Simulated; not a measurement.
# F6TlCs3, r2SCAN: a self-consistent calculation at fixed positions

Program: an electronic-structure code (development build), plane waves with its own PAW datasets. The cell matches entry 1529658 of the Crystallography Open Database, at 1.045 times its volume per atom.

## Input

Lengths are in Å, energies in eV and positions fractional. Keys for the starting density, mixing and convergence are left out.

```yaml
crystal:
  lattice:
    - [0.0, 6.890506, 0.0]
    - [6.890506, 0.0, 0.0]
    - [3.445253, 3.445253, -4.891346]
  atoms:
    - { symbol: F, position: [0.0, 0.29, 0.0] }
    - { symbol: F, position: [0.29, 0.0, 0.0] }
    - { symbol: F, position: [0.0, 0.71, 0.0] }
    - { symbol: F, position: [0.71, 0.0, 0.0] }
    - { symbol: Tl, position: [0.0, 0.0, 0.0] }
    - { symbol: F, position: [0.21, 0.21, 0.58] }
    - { symbol: F, position: [0.79, 0.79, 0.42] }
    - { symbol: Cs, position: [0.5, 0.5, 0.0] }
    - { symbol: Cs, position: [0.75, 0.25, 0.5] }
    - { symbol: Cs, position: [0.25, 0.75, 0.5] }
kpoints:
  mp_grid: { grid: [3, 3, 4], shift: [0.0, 0.0, 0.5] }
magnetization:
  spin_polarized: false
scf:
  occupations: { method: fermi_dirac }
  lower_state_search: "off"
hamiltonian:
  pseudopotentials: { kind: paw }
  xc: r2scan
basis:
  ecutwfc: 500
```

## Result

- Free energy: -33382.0264 eV per cell, -3338.2026 eV per atom (its zero depends on the PAW datasets)
- Energy extrapolated to zero smearing: -33382.0264 eV per cell
- Valence electrons: 82
- k-points at the start of the run: 12
- Spin: not polarised

Electrons near each atom are the smooth valence density's integral over a sphere (radii in Å: F 0.96, Tl 1.40, Cs 1.40). The spheres may overlap, only waves up to 11 Å⁻¹ are summed, and the values aren't ionic charges.

| Atom | Electrons |
|---|---|
| F 1 | 6.77 |
| F 2 | 6.77 |
| F 3 | 6.77 |
| F 4 | 6.77 |
| Tl 5 | 11.93 |
| F 6 | 6.75 |
| F 7 | 6.75 |
| Cs 8 | 6.68 |
| Cs 9 | 6.70 |
| Cs 10 | 6.70 |

Long-wave Fourier components of the smooth valence density, as its integral over the cell times exp(-iG·r), in electrons:

| h k l | d, Å | Re | Im |
|---|---|---|---|
| 0 1 0 | 5.633 | 17.5 | 0.00 |
| 0 1 1 | 5.633 | 17.5 | 0.00 |
| 1 0 0 | 5.633 | 17.5 | 0.00 |
| 1 0 1 | 5.633 | 17.5 | 0.00 |
| 0 0 1 | 4.891 | 18.8 | 0.00 |
| 1 1 1 | 4.872 | 10.5 | 0.00 |
| 1 -1 0 | 4.872 | 10.5 | 0.00 |
| 1 1 0 | 3.452 | 2.93 | 0.00 |
| 1 1 2 | 3.452 | 2.93 | 0.00 |
| 1 -1 1 | 3.452 | 2.93 | 0.00 |
| 1 -1 -1 | 3.452 | 2.93 | 0.00 |
| 0 2 1 | 3.445 | 32.8 | 0.00 |
| 2 0 1 | 3.445 | 32.8 | 0.00 |
| 0 1 2 | 2.947 | 4.62 | 0.00 |

This state isn't known to be the ground state.
